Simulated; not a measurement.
# Pb2Mn2O6, r2SCAN +U: a self-consistent calculation at fixed positions

Program: an electronic-structure code (development build), plane waves with its own PAW datasets. The cell is a known structure type with other elements put in, at an estimated volume. It was generated, and needn't be a real material.

## Input

Lengths are in Å, energies in eV and positions fractional. Keys for the starting density, mixing and convergence are left out.

```yaml
crystal:
  lattice:
    - [3.8799246, 3.8799246, 0.0]
    - [3.8799246, -3.8799246, 0.0]
    - [0.0, 0.0, 3.97496699]
  atoms:
    - { symbol: Pb, position: [0.0, 0.0, 0.0] }
    - { symbol: Pb, position: [0.5, 0.5, 0.0] }
    - { symbol: Mn, position: [0.0, 0.5, 0.525] }
    - { symbol: Mn, position: [0.5, 0.0, 0.525] }
    - { symbol: O, position: [0.0, 0.5, 0.072] }
    - { symbol: O, position: [0.5, 0.0, 0.072] }
    - { symbol: O, position: [0.25, 0.25, 0.572] }
    - { symbol: O, position: [0.75, 0.75, 0.572] }
    - { symbol: O, position: [0.25, 0.75, 0.572] }
    - { symbol: O, position: [0.75, 0.25, 0.572] }
kpoints:
  mp_grid: { grid: [4, 4, 5], shift: [0.5, 0.5, 0.0] }
magnetization:
  spin_polarized: true
scf:
  occupations: { method: cold, width: 0.0863 }
hamiltonian:
  pseudopotentials: { kind: paw }
  xc: r2scan
  hubbard:
    projectors: all-electron-ortho-atomic
    sites: [{ species: Mn, l: d, u_eff: 2.27 }]
basis:
  ecutwfc: 500
```

## Result

- Free energy: -35058.8388 eV per cell, -3505.8839 eV per atom (its zero depends on the PAW datasets)
- Energy extrapolated to zero smearing: -35058.8385 eV per cell
- Valence electrons: 94
- k-points at the start of the run: 9
- Spin: collinear
- Total spin moment of the cell: about 6.0 μB

Electrons near each atom are the smooth valence density's integral over a sphere (radii in Å: Pb 1.40, Mn 1.40, O 0.95). The spheres may overlap, only waves up to 11 Å⁻¹ are summed, and the values aren't ionic charges. The spin moments are the program's own, from other spheres that don't overlap.

| Atom | Electrons | Spin moment, μB |
|---|---|---|
| Pb 1 | 11.78 | -0.03 |
| Pb 2 | 11.78 | -0.03 |
| Mn 3 | 15.33 | 2.83 |
| Mn 4 | 15.33 | 2.83 |
| O 5 | 5.69 | -0.10 |
| O 6 | 5.69 | -0.10 |
| O 7 | 5.69 | -0.11 |
| O 8 | 5.69 | -0.11 |
| O 9 | 5.69 | -0.11 |
| O 10 | 5.69 | -0.11 |

Long-wave Fourier components of the smooth valence density, as the integral over the cell of the density times exp(-iG·r), in electrons:

| h k l | d, Å | Re | Im |
|---|---|---|---|
| 0 0 1 | 3.975 | -13.5 | 8.02 |
| 1 1 0 | 3.880 | -14.8 | 0.00 |
| 1 -1 0 | 3.880 | -14.8 | 0.00 |
| 1 1 1 | 2.776 | 25.2 | 0.72 |
| 1 1 -1 | 2.776 | 25.2 | -0.72 |
| 1 -1 1 | 2.776 | 25.2 | 0.72 |
| 1 -1 -1 | 2.776 | 25.2 | -0.72 |
| 0 2 0 | 2.744 | 24.2 | 0.00 |
| 2 0 0 | 2.744 | 24.2 | 0.00 |
| 0 2 1 | 2.258 | 13.1 | -6.76 |
| 0 2 -1 | 2.258 | 13.1 | 6.76 |
| 2 0 1 | 2.258 | 13.1 | -6.76 |
| 2 0 -1 | 2.258 | 13.1 | 6.76 |
| 0 0 2 | 1.988 | 33.7 | -18.8 |

This state isn't known to be the ground state.
